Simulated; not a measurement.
# Au4Zn2Si2S8, PBE: a self-consistent calculation at fixed positions

Program: an electronic-structure code (development build), plane waves with its own PAW datasets. The cell is a known structure type with other elements put in, at an estimated volume. It was generated, and needn't be a real material.

## Input

Lengths are in Å, energies in eV and positions fractional. Keys for the starting density, mixing and convergence are left out.

```yaml
crystal:
  lattice:
    - [7.592618, 0.0, 0.0]
    - [0.0, 6.53367, 0.0]
    - [0.0, 0.0, 6.267529]
  atoms:
    - { symbol: Au, position: [0.24741, 0.17426, 0.33723] }
    - { symbol: Au, position: [0.25259, 0.82574, 0.83723] }
    - { symbol: Au, position: [0.75259, 0.17426, 0.33723] }
    - { symbol: Au, position: [0.74741, 0.82574, 0.83723] }
    - { symbol: Zn, position: [0.0, 0.34747, 0.84124] }
    - { symbol: Zn, position: [0.5, 0.65253, 0.34124] }
    - { symbol: Si, position: [0.0, 0.6743, 0.3451] }
    - { symbol: Si, position: [0.5, 0.3257, 0.8451] }
    - { symbol: S, position: [0.0, 0.3611, 0.4632] }
    - { symbol: S, position: [0.5, 0.6389, 0.9632] }
    - { symbol: S, position: [0.0, 0.6784, 0.9961] }
    - { symbol: S, position: [0.5, 0.3216, 0.4961] }
    - { symbol: S, position: [0.26269, 0.1724, 0.9589] }
    - { symbol: S, position: [0.23731, 0.8276, 0.4589] }
    - { symbol: S, position: [0.73731, 0.1724, 0.9589] }
    - { symbol: S, position: [0.76269, 0.8276, 0.4589] }
kpoints:
  mp_grid: { grid: [3, 3, 3], shift: [0.0, 0.0, 0.5] }
magnetization:
  spin_polarized: false
scf:
  occupations: { method: gaussian, width: 0.0438 }
  lower_state_search: "off"
hamiltonian:
  pseudopotentials: { kind: paw }
  xc: pbe
basis:
  ecutwfc: 420
```

## Result

- Free energy: -67727.4907 eV per cell, -4232.9682 eV per atom (its zero depends on the PAW datasets)
- Energy extrapolated to zero smearing: -67727.4907 eV per cell
- Valence electrons: 156
- k-points at the start of the run: 8
- Spin: not polarised

Electrons near each atom are the smooth valence density's integral over a sphere (radii in Å: Au 1.40, Zn 1.40, Si 1.40, S 1.32). The spheres may overlap, only waves up to 11 Å⁻¹ are summed, and the values aren't ionic charges.

| Atom | Electrons |
|---|---|
| Au 1 | 18.11 |
| Au 2 | 18.11 |
| Au 3 | 18.11 |
| Au 4 | 18.11 |
| Zn 5 | 11.30 |
| Zn 6 | 11.30 |
| Si 7 | 3.85 |
| Si 8 | 3.85 |
| S 9 | 5.63 |
| S 10 | 5.63 |
| S 11 | 5.63 |
| S 12 | 5.63 |
| S 13 | 5.60 |
| S 14 | 5.60 |
| S 15 | 5.60 |
| S 16 | 5.60 |

Long-wave Fourier components of the smooth valence density, as its integral over the cell times exp(-iG·r), in electrons:

| h k l | d, Å | Re | Im |
|---|---|---|---|
| 0 1 0 | 6.534 | 14.4 | 0.00 |
| 1 1 0 | 4.952 | 0.00 | -11.0 |
| 1 -1 0 | 4.952 | 0.00 | 11.0 |
| 1 0 1 | 4.833 | 6.76 | 10.2 |
| 1 0 -1 | 4.833 | 6.76 | -10.2 |
| 0 1 1 | 4.523 | -27.0 | 16.6 |
| 0 1 -1 | 4.523 | 27.0 | 16.6 |
| 1 1 1 | 3.886 | -4.38 | -7.31 |
| 1 1 -1 | 3.886 | -4.38 | 7.31 |
| 1 -1 1 | 3.886 | -4.38 | -7.31 |
| 1 -1 -1 | 3.886 | -4.38 | 7.31 |
| 2 0 0 | 3.796 | -33.5 | 0.00 |
| 2 1 0 | 3.282 | -46.3 | 0.00 |
| 2 -1 0 | 3.282 | -46.3 | 0.00 |

This state isn't known to be the ground state.
